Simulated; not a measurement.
# CrO2H, PBE: a self-consistent calculation at fixed positions

Program: an electronic-structure code (development build), plane waves with its own PAW datasets. The cell is strained, with displaced atoms. It was generated, and needn't be a real material.

## Input

Lengths are in Å, energies in eV and positions fractional. Keys for the starting density, mixing and convergence are left out.

```yaml
crystal:
  lattice:
    - [2.986707, 0.081982, -0.007233]
    - [-1.422355, 2.564684, 0.043111]
    - [-0.05822, -1.668466, 4.538944]
  atoms:
    - { symbol: Cr, position: [0.981887, 0.996868, 0.987448], spin: 3, spin_axis: [1.0, 0.0, 0.0] }
    - { symbol: O, position: [0.614852, 0.202946, 0.794808] }
    - { symbol: O, position: [0.414416, 0.783236, 0.234675] }
    - { symbol: H, position: [0.523474, 0.987439, 0.47179] }
kpoints:
  mp_grid: { grid: [7, 7, 4], shift: [0.0, 0.5, 0.5] }
magnetization:
  noncollinear: true
  spin_orbit: false
  spin_spiral: { q: [0.5, 0.0, 0.0] }
scf:
  occupations: { method: fermi_dirac }
hamiltonian:
  pseudopotentials: { kind: paw }
  xc: pbe
basis:
  ecutwfc: 420
```

## Result

- Free energy: -4529.7516 eV per cell, -1132.4379 eV per atom (its zero depends on the PAW datasets)
- Energy extrapolated to zero smearing: -4529.7515 eV per cell
- Valence electrons: 27
- k-points at the start of the run: 98
- Spin: spinor wavefunctions

Electrons near each atom are the smooth valence density's integral over a sphere (radii in Å: Cr 1.40, O 0.95, H 0.66). The spheres may overlap, only waves up to 11 Å⁻¹ are summed, and the values aren't ionic charges. The spin moments are the program's own, under a smooth weight round each atom that overlaps its neighbours', so an atom can show some of a neighbour's spin and they needn't add up to the total. Each is in the spiral's frame at its atom.

| Atom | Electrons | Spin moment (x, y, z), μB |
|---|---|---|
| Cr 1 | 14.15 | 2.49, 0.00, 0.00 |
| O 2 | 5.79 | 0.11, 0.24, 0.00 |
| O 3 | 5.82 | 0.02, -0.09, 0.00 |
| H 4 | 0.82 | 0.00, 0.01, 0.00 |

Long-wave Fourier components of the smooth valence density, as the integral over the cell of the density times exp(-iG·r), in electrons:

| h k l | d, Å | Re | Im |
|---|---|---|---|
| 0 0 1 | 4.564 | 12.6 | 0.57 |
| 1 0 0 | 2.608 | 1.44 | 1.65 |
| 0 1 -1 | 2.542 | 0.75 | -1.44 |
| 1 -1 0 | 2.496 | 1.76 | 1.66 |
| 1 0 -1 | 2.464 | 11.8 | 0.17 |
| 0 1 0 | 2.457 | 10.4 | 0.27 |
| 1 -1 1 | 2.357 | 11.5 | 0.50 |
| 0 0 2 | 2.282 | 1.27 | 2.55 |
| 1 0 1 | 2.107 | 2.56 | 2.27 |
| 1 -1 -1 | 2.054 | 2.32 | 0.19 |
| 0 1 -2 | 2.042 | 3.47 | -1.88 |
| 0 1 1 | 1.915 | 11.7 | 0.26 |
| 1 0 -2 | 1.895 | 11.4 | 0.38 |
| 1 -1 2 | 1.840 | 10.4 | -0.17 |

This state isn't known to be the ground state.
